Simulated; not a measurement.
# La4Cu4Si4, r2SCAN: a self-consistent calculation at fixed positions

Program: an electronic-structure code (development build), plane waves with its own PAW datasets. The cell is strained, with displaced atoms. It was generated, and needn't be a real material.

## Input

Lengths are in Å, energies in eV and positions fractional. Keys for the starting density, mixing and convergence are left out.

```yaml
crystal:
  lattice:
    - [6.477331, 3.745868, 0.062324]
    - [-2.149705, 3.729576, 0.019292]
    - [4.354653, 0.074484, 8.215177]
  atoms:
    - { symbol: La, position: [0.008033, 0.976218, 0.005707] }
    - { symbol: La, position: [0.490858, 0.495665, 0.0073] }
    - { symbol: La, position: [0.251078, 0.738157, 0.488227] }
    - { symbol: La, position: [0.754258, 0.251898, 0.49975] }
    - { symbol: Cu, position: [0.039735, 0.613829, 0.249411] }
    - { symbol: Cu, position: [0.547447, 0.116052, 0.24503] }
    - { symbol: Cu, position: [0.454329, 0.887995, 0.768233] }
    - { symbol: Cu, position: [0.961078, 0.352905, 0.748934] }
    - { symbol: Si, position: [0.292546, 0.362598, 0.744487] }
    - { symbol: Si, position: [0.784816, 0.878622, 0.747421] }
    - { symbol: Si, position: [0.206767, 0.144238, 0.257752] }
    - { symbol: Si, position: [0.713439, 0.618047, 0.244353] }
kpoints:
  mp_grid: { grid: [3, 4, 3], shift: [0.5, 0.5, 0.5] }
magnetization:
  spin_polarized: false
scf:
  occupations: { method: fermi_dirac, width: 0.0421 }
  lower_state_search: "off"
hamiltonian:
  pseudopotentials: { kind: paw }
  xc: r2scan
basis:
  ecutwfc: 500
```

## Result

- Free energy: -54147.6395 eV per cell, -4512.3033 eV per atom (its zero depends on the PAW datasets)
- Energy extrapolated to zero smearing: -54147.6361 eV per cell
- Valence electrons: 136
- k-points at the start of the run: 18
- Spin: not polarised

Electrons near each atom are the smooth valence density's integral over a sphere (radii in Å: La 1.40, Cu 1.40, Si 1.40). The spheres may overlap, only waves up to 11 Å⁻¹ are summed, and the values aren't ionic charges.

| Atom | Electrons |
|---|---|
| La 1 | 8.18 |
| La 2 | 8.19 |
| La 3 | 8.18 |
| La 4 | 8.18 |
| Cu 5 | 18.70 |
| Cu 6 | 18.65 |
| Cu 7 | 18.66 |
| Cu 8 | 18.63 |
| Si 9 | 3.36 |
| Si 10 | 3.37 |
| Si 11 | 3.45 |
| Si 12 | 3.41 |

Long-wave Fourier components of the smooth valence density, as the integral over the cell of the density times exp(-iG·r), in electrons:

| h k l | d, Å | Re | Im |
|---|---|---|---|
| 0 0 1 | 8.193 | 2.39 | -1.54 |
| 1 0 1 | 6.849 | -1.92 | -1.22 |
| 1 0 0 | 6.763 | 0.59 | -0.76 |
| 1 0 2 | 4.447 | 1.95 | -3.65 |
| 1 0 -1 | 4.377 | -3.46 | -0.84 |
| 0 1 0 | 4.173 | 1.76 | -2.34 |
| 0 1 -1 | 4.154 | -0.57 | -1.27 |
| 0 0 2 | 4.096 | -49.2 | 2.12 |
| 2 0 1 | 3.741 | -12.3 | 0.45 |
| 1 1 0 | 3.733 | -14.5 | -0.08 |
| 1 -1 1 | 3.729 | -14.3 | 0.69 |
| 2 0 2 | 3.425 | -49.2 | 1.54 |
| 1 1 1 | 3.418 | 46.4 | 1.35 |
| 0 1 1 | 3.396 | 4.54 | 4.59 |

This state isn't known to be the ground state.
